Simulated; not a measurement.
# B6Si, a composed functional: a self-consistent calculation at fixed positions

Program: an electronic-structure code (development build), plane waves with its own PAW datasets. The cell matches entry 1511645 of the Crystallography Open Database, at 0.980 times its volume per atom.

## Input

Lengths are in Å, energies in eV and positions fractional. Keys for the starting density, mixing and convergence are left out.

```yaml
crystal:
  lattice:
    - [4.101964, 0.0, 0.0]
    - [0.0, 4.101964, 0.0]
    - [0.0, 0.0, 4.101964]
  atoms:
    - { symbol: B, position: [0.21, 0.5, 0.5] }
    - { symbol: B, position: [0.5, 0.21, 0.5] }
    - { symbol: B, position: [0.79, 0.5, 0.5] }
    - { symbol: B, position: [0.5, 0.79, 0.5] }
    - { symbol: B, position: [0.5, 0.5, 0.21] }
    - { symbol: B, position: [0.5, 0.5, 0.79] }
    - { symbol: Si, position: [0.0, 0.0, 0.0] }
kpoints:
  mp_grid: { grid: [5, 5, 5], shift: [0.0, 0.0, 0.0] }
magnetization:
  spin_polarized: false
scf:
  occupations: { method: fermi_dirac }
  lower_state_search: "off"
hamiltonian:
  pseudopotentials: { kind: paw }
  xc: { exchange: r2scan, correlation: pbe }
basis:
  ecutwfc: 500
```

## Result

- Free energy: -1574.8790 eV per cell, -224.9827 eV per atom (its zero depends on the PAW datasets)
- Energy extrapolated to zero smearing: -1574.8762 eV per cell
- Valence electrons: 22
- k-points at the start of the run: 10
- Spin: not polarised

Electrons near each atom are the smooth valence density's integral over a sphere (radii in Å: B 1.15, Si 1.40). The spheres may overlap, only waves up to 11 Å⁻¹ are summed, and the values aren't ionic charges.

| Atom | Electrons |
|---|---|
| B 1 | 3.74 |
| B 2 | 3.74 |
| B 3 | 3.74 |
| B 4 | 3.74 |
| B 5 | 3.74 |
| B 6 | 3.74 |
| Si 7 | 2.41 |

Long-wave Fourier components of the smooth valence density, as its integral over the cell times exp(-iG·r), in electrons:

| h k l | d, Å | Re | Im |
|---|---|---|---|
| 0 0 1 | 4.102 | -5.39 | 0.00 |
| 0 1 0 | 4.102 | -5.39 | 0.00 |
| 1 0 0 | 4.102 | -5.39 | 0.00 |
| 0 1 1 | 2.901 | 2.15 | 0.00 |
| 0 1 -1 | 2.901 | 2.15 | 0.00 |
| 1 0 1 | 2.901 | 2.15 | 0.00 |
| 1 0 -1 | 2.901 | 2.15 | 0.00 |
| 1 1 0 | 2.901 | 2.15 | 0.00 |
| 1 -1 0 | 2.901 | 2.15 | 0.00 |
| 1 1 1 | 2.368 | 1.69 | 0.00 |
| 1 1 -1 | 2.368 | 1.69 | 0.00 |
| 1 -1 1 | 2.368 | 1.69 | 0.00 |
| 1 -1 -1 | 2.368 | 1.69 | 0.00 |
| 0 0 2 | 2.051 | 1.43 | 0.00 |

This state isn't known to be the ground state.
